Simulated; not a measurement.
# CdO2K2, PBE: a self-consistent calculation at fixed positions

Program: an electronic-structure code (development build), plane waves with its own PAW datasets. The cell is a known structure type with other elements put in, then strained and with its atoms displaced. It was generated, and needn't be a real material.

## Input

Lengths are in Å, energies in eV and positions fractional. Keys for the starting density, mixing and convergence are left out.

```yaml
crystal:
  lattice:
    - [-0.007706, 3.883526, 0.036675]
    - [3.881551, -0.007706, -0.035245]
    - [1.999742, 1.87254, -6.830744]
  atoms:
    - { symbol: Cd, position: [0.015049, 0.965607, 0.99296] }
    - { symbol: O, position: [0.139767, 0.112208, 0.714794] }
    - { symbol: O, position: [0.842688, 0.917251, 0.305698] }
    - { symbol: K, position: [0.340968, 0.311943, 0.330668] }
    - { symbol: K, position: [0.666379, 0.655594, 0.654322] }
kpoints:
  mp_grid: { grid: [5, 5, 3], shift: [0.5, 0.0, 0.5] }
magnetization:
  spin_polarized: false
scf:
  occupations: { method: fermi_dirac }
  lower_state_search: "off"
hamiltonian:
  pseudopotentials: { kind: paw }
  xc: pbe
basis:
  ecutwfc: 420
```

## Result

- Free energy: -12464.9749 eV per cell, -2492.9950 eV per atom (its zero depends on the PAW datasets)
- Energy extrapolated to zero smearing: -12464.9748 eV per cell
- Valence electrons: 50
- k-points at the start of the run: 38
- Spin: not polarised

Electrons near each atom are the smooth valence density's integral over a sphere (radii in Å: Cd 1.40, O 0.95, K 1.40). The spheres may overlap, only waves up to 11 Å⁻¹ are summed, and the values aren't ionic charges.

| Atom | Electrons |
|---|---|
| Cd 1 | 18.98 |
| O 2 | 5.60 |
| O 3 | 5.53 |
| K 4 | 7.93 |
| K 5 | 7.93 |

Long-wave Fourier components of the smooth valence density, as the integral over the cell of the density times exp(-iG·r), in electrons:

| h k l | d, Å | Re | Im |
|---|---|---|---|
| 0 0 1 | 6.830 | 6.62 | 0.59 |
| 1 0 0 | 3.754 | 15.0 | -0.94 |
| 0 1 1 | 3.751 | 12.0 | 2.48 |
| 1 0 1 | 3.716 | 15.9 | -0.97 |
| 0 1 0 | 3.716 | 17.6 | 1.91 |
| 0 0 2 | 3.415 | 0.92 | 1.88 |
| 1 0 -1 | 2.982 | 14.9 | -3.55 |
| 0 1 2 | 2.981 | 13.8 | 7.94 |
| 0 1 -1 | 2.927 | 16.0 | 2.99 |
| 1 0 2 | 2.927 | 14.8 | 1.22 |
| 1 -1 0 | 2.750 | 29.2 | -3.84 |
| 1 1 1 | 2.740 | 29.6 | 2.43 |
| 1 -1 -1 | 2.575 | 2.68 | -4.41 |
| 1 1 0 | 2.543 | 7.66 | 1.08 |

This state isn't known to be the ground state.
